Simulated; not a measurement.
# PrTl2, PBEsol: a self-consistent calculation at fixed positions

Program: an electronic-structure code (development build), plane waves with its own PAW datasets. The system is an isolated atom, molecule or cluster in a periodic box.

## Input

Lengths are in Å, energies in eV and positions fractional. Keys for the starting density, mixing and convergence are left out.

```yaml
crystal:
  lattice:
    - [15.304858, 0.0, 0.0]
    - [0.0, 15.304858, 0.0]
    - [0.0, 0.0, 15.304858]
  atoms:
    - { symbol: Pr, position: [0.5, 0.5, 0.5] }
    - { symbol: Tl, position: [0.5, 0.5, 0.289588501] }
    - { symbol: Tl, position: [0.5, 0.710411499, 0.5] }
kpoints:
  mp_grid: { grid: [1, 1, 1], shift: [0.0, 0.0, 0.0] }
magnetization:
  spin_polarized: false
scf:
  occupations: { method: fermi_dirac }
  lower_state_search: "off"
hamiltonian:
  pseudopotentials: { kind: paw }
  xc: pbesol
total_charge: 1
basis:
  ecutwfc: 420
```

## Result

- Free energy: -29422.2447 eV per cell, -9807.4149 eV per atom (its zero depends on the PAW datasets)
- Energy extrapolated to zero smearing: -29421.7815 eV per cell
- Valence electrons: 38
- k-points at the start of the run: 1
- Spin: not polarised

Electrons near each atom are the smooth valence density's integral over a sphere (radii in Å: Pr 1.40, Tl 1.40). The spheres may overlap, only waves up to 11 Å⁻¹ are summed, and the values aren't ionic charges.

| Atom | Electrons |
|---|---|
| Pr 1 | 10.38 |
| Tl 2 | 11.16 |
| Tl 3 | 11.16 |

Long-wave Fourier components of the smooth valence density, as its integral over the cell times exp(-iG·r), in electrons:

| h k l | d, Å | Re | Im |
|---|---|---|---|
| 0 0 1 | 15.305 | -27.5 | -12.1 |
| 0 1 0 | 15.305 | -27.5 | 12.1 |
| 1 0 0 | 15.305 | -36.9 | 0.00 |
| 0 1 1 | 10.822 | 17.6 | 0.00 |
| 0 1 -1 | 10.822 | 17.6 | -23.6 |
| 1 0 1 | 10.822 | 26.7 | 11.8 |
| 1 0 -1 | 10.822 | 26.7 | -11.8 |
| 1 1 0 | 10.822 | 26.7 | -11.8 |
| 1 -1 0 | 10.822 | 26.7 | 11.8 |
| 1 1 1 | 8.836 | -17.1 | 0.00 |
| 1 1 -1 | 8.836 | -17.1 | 23.0 |
| 1 -1 1 | 8.836 | -17.1 | -23.0 |
| 1 -1 -1 | 8.836 | -17.1 | 0.00 |
| 0 0 2 | 7.652 | 12.2 | 5.74 |

This state isn't known to be the ground state.
